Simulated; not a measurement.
# NaBa2ReO6, PBE: a self-consistent calculation at fixed positions

Program: an electronic-structure code (development build), plane waves with its own PAW datasets. The cell matches entry 1530581 of the Crystallography Open Database, at 1.012 times its volume per atom.

## Input

Lengths are in Å, energies in eV and positions fractional. Keys for the starting density, mixing and convergence are left out.

```yaml
crystal:
  lattice:
    - [0.0, 4.155341, 4.155341]
    - [4.155341, 0.0, 4.155341]
    - [4.155341, 4.155341, 0.0]
  atoms:
    - { symbol: Na, position: [0.5, 0.5, 0.5] }
    - { symbol: Ba, position: [0.25, 0.25, 0.25] }
    - { symbol: Ba, position: [0.75, 0.75, 0.75] }
    - { symbol: Re, position: [0.0, 0.0, 0.0] }
    - { symbol: O, position: [0.776, 0.224, 0.224] }
    - { symbol: O, position: [0.224, 0.776, 0.224] }
    - { symbol: O, position: [0.224, 0.776, 0.776] }
    - { symbol: O, position: [0.776, 0.224, 0.776] }
    - { symbol: O, position: [0.224, 0.224, 0.776] }
    - { symbol: O, position: [0.776, 0.776, 0.224] }
kpoints:
  mp_grid: { grid: [4, 4, 4], shift: [0.0, 0.0, 0.0] }
magnetization:
  spin_polarized: false
scf:
  occupations: { method: fermi_dirac, width: 0.022 }
  lower_state_search: "off"
hamiltonian:
  pseudopotentials: { kind: paw }
  xc: pbe
basis:
  ecutwfc: 420
```

## Result

- Free energy: -27666.4750 eV per cell, -2766.6475 eV per atom (its zero depends on the PAW datasets)
- Energy extrapolated to zero smearing: -27666.4750 eV per cell
- Valence electrons: 80
- k-points at the start of the run: 8
- Spin: not polarised

Electrons near each atom are the smooth valence density's integral over a sphere (radii in Å: Na 1.40, Ba 1.40, Re 1.40, O 0.95). The spheres may overlap, only waves up to 11 Å⁻¹ are summed, and the values aren't ionic charges.

| Atom | Electrons |
|---|---|
| Na 1 | 8.62 |
| Ba 2 | 7.35 |
| Ba 3 | 7.35 |
| Re 4 | 15.29 |
| O 5 | 5.74 |
| O 6 | 5.74 |
| O 7 | 5.74 |
| O 8 | 5.74 |
| O 9 | 5.74 |
| O 10 | 5.74 |

Long-wave Fourier components of the smooth valence density, as its integral over the cell times exp(-iG·r), in electrons:

| h k l | d, Å | Re | Im |
|---|---|---|---|
| 0 0 1 | 4.798 | 8.76 | 0.00 |
| 0 1 0 | 4.798 | 8.76 | 0.00 |
| 1 0 0 | 4.798 | 8.76 | 0.00 |
| 1 1 1 | 4.798 | 8.76 | 0.00 |
| 0 1 1 | 4.155 | 18.1 | 0.00 |
| 1 0 1 | 4.155 | 18.1 | 0.00 |
| 1 1 0 | 4.155 | 18.1 | 0.00 |
| 0 1 -1 | 2.938 | 13.0 | 0.00 |
| 1 0 -1 | 2.938 | 13.0 | 0.00 |
| 1 1 2 | 2.938 | 13.0 | 0.00 |
| 1 2 1 | 2.938 | 13.0 | 0.00 |
| 1 -1 0 | 2.938 | 13.0 | 0.00 |
| 2 1 1 | 2.938 | 13.0 | 0.00 |
| 0 1 2 | 2.506 | -0.88 | 0.00 |

This state isn't known to be the ground state.
